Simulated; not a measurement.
# Cu4CoGe2Te7, r2SCAN: a self-consistent calculation at fixed positions

Program: an electronic-structure code (development build), plane waves with its own PAW datasets. The cell is a known structure type with other elements put in, at an estimated volume. It was generated, and needn't be a real material.

## Input

Lengths are in Å, energies in eV and positions fractional. Keys for the starting density, mixing and convergence are left out.

```yaml
crystal:
  lattice:
    - [0.0, 5.869495, 0.0]
    - [6.445598, -2.934748, 0.0]
    - [1.380132, 0.0, -9.053043]
  atoms:
    - { symbol: Cu, position: [0.84813, 0.28606, 0.06588] }
    - { symbol: Cu, position: [0.56207, 0.71394, 0.93412] }
    - { symbol: Cu, position: [0.42234, 0.42308, 0.35857] }
    - { symbol: Cu, position: [0.99926, 0.57692, 0.64143] }
    - { symbol: Co, position: [0.7206, 0.0, 0.5] }
    - { symbol: Ge, position: [0.15463, 0.85406, 0.21791] }
    - { symbol: Ge, position: [0.30057, 0.14594, 0.78209] }
    - { symbol: Te, position: [0.9762, 0.0, 0.0] }
    - { symbol: Te, position: [0.52938, 0.13796, 0.2833] }
    - { symbol: Te, position: [0.39142, 0.86204, 0.7167] }
    - { symbol: Te, position: [0.23755, 0.5685, 0.148] }
    - { symbol: Te, position: [0.66905, 0.4315, 0.852] }
    - { symbol: Te, position: [0.82562, 0.71484, 0.4197] }
    - { symbol: Te, position: [0.11078, 0.28516, 0.5803] }
kpoints:
  mp_grid: { grid: [4, 3, 2], shift: [0.0, 0.5, 0.5] }
magnetization:
  spin_polarized: false
scf:
  occupations: { method: fermi_dirac }
  lower_state_search: "off"
hamiltonian:
  pseudopotentials: { kind: paw }
  xc: r2scan
basis:
  ecutwfc: 500
```

## Result

- Free energy: -89225.3945 eV per cell, -6373.2425 eV per atom (its zero depends on the PAW datasets)
- Energy extrapolated to zero smearing: -89225.2531 eV per cell
- Valence electrons: 233
- k-points at the start of the run: 12
- Spin: not polarised

Electrons near each atom are the smooth valence density's integral over a sphere (radii in Å: Cu 1.40, Co 1.39, Ge 1.40, Te 1.40). The spheres may overlap, only waves up to 11 Å⁻¹ are summed, and the values aren't ionic charges.

| Atom | Electrons |
|---|---|
| Cu 1 | 18.66 |
| Cu 2 | 18.66 |
| Cu 3 | 18.68 |
| Cu 4 | 18.68 |
| Co 5 | 16.55 |
| Ge 6 | 13.32 |
| Ge 7 | 13.32 |
| Te 8 | 14.28 |
| Te 9 | 14.31 |
| Te 10 | 14.31 |
| Te 11 | 14.33 |
| Te 12 | 14.33 |
| Te 13 | 14.30 |
| Te 14 | 14.30 |

Long-wave Fourier components of the smooth valence density, as its integral over the cell times exp(-iG·r), in electrons:

| h k l | d, Å | Re | Im |
|---|---|---|---|
| 0 0 1 | 9.053 | -0.18 | 0.00 |
| 0 1 0 | 6.372 | -7.89 | 0.00 |
| 0 1 1 | 5.625 | -5.49 | 0.00 |
| 1 -1 0 | 5.331 | -3.20 | 3.99 |
| 1 0 0 | 5.331 | -3.20 | 3.99 |
| 0 1 -1 | 4.876 | 5.84 | 0.00 |
| 1 0 1 | 4.726 | -4.25 | 7.26 |
| 1 -1 -1 | 4.726 | -4.25 | 7.26 |
| 0 0 2 | 4.527 | 5.24 | 0.00 |
| 1 -1 1 | 4.472 | -1.45 | 0.81 |
| 1 0 -1 | 4.472 | -1.45 | 0.81 |
| 0 1 2 | 3.985 | -0.33 | 0.00 |
| 1 -1 -2 | 3.563 | 3.23 | -6.88 |
| 1 0 2 | 3.563 | 3.23 | -6.88 |

This state isn't known to be the ground state.
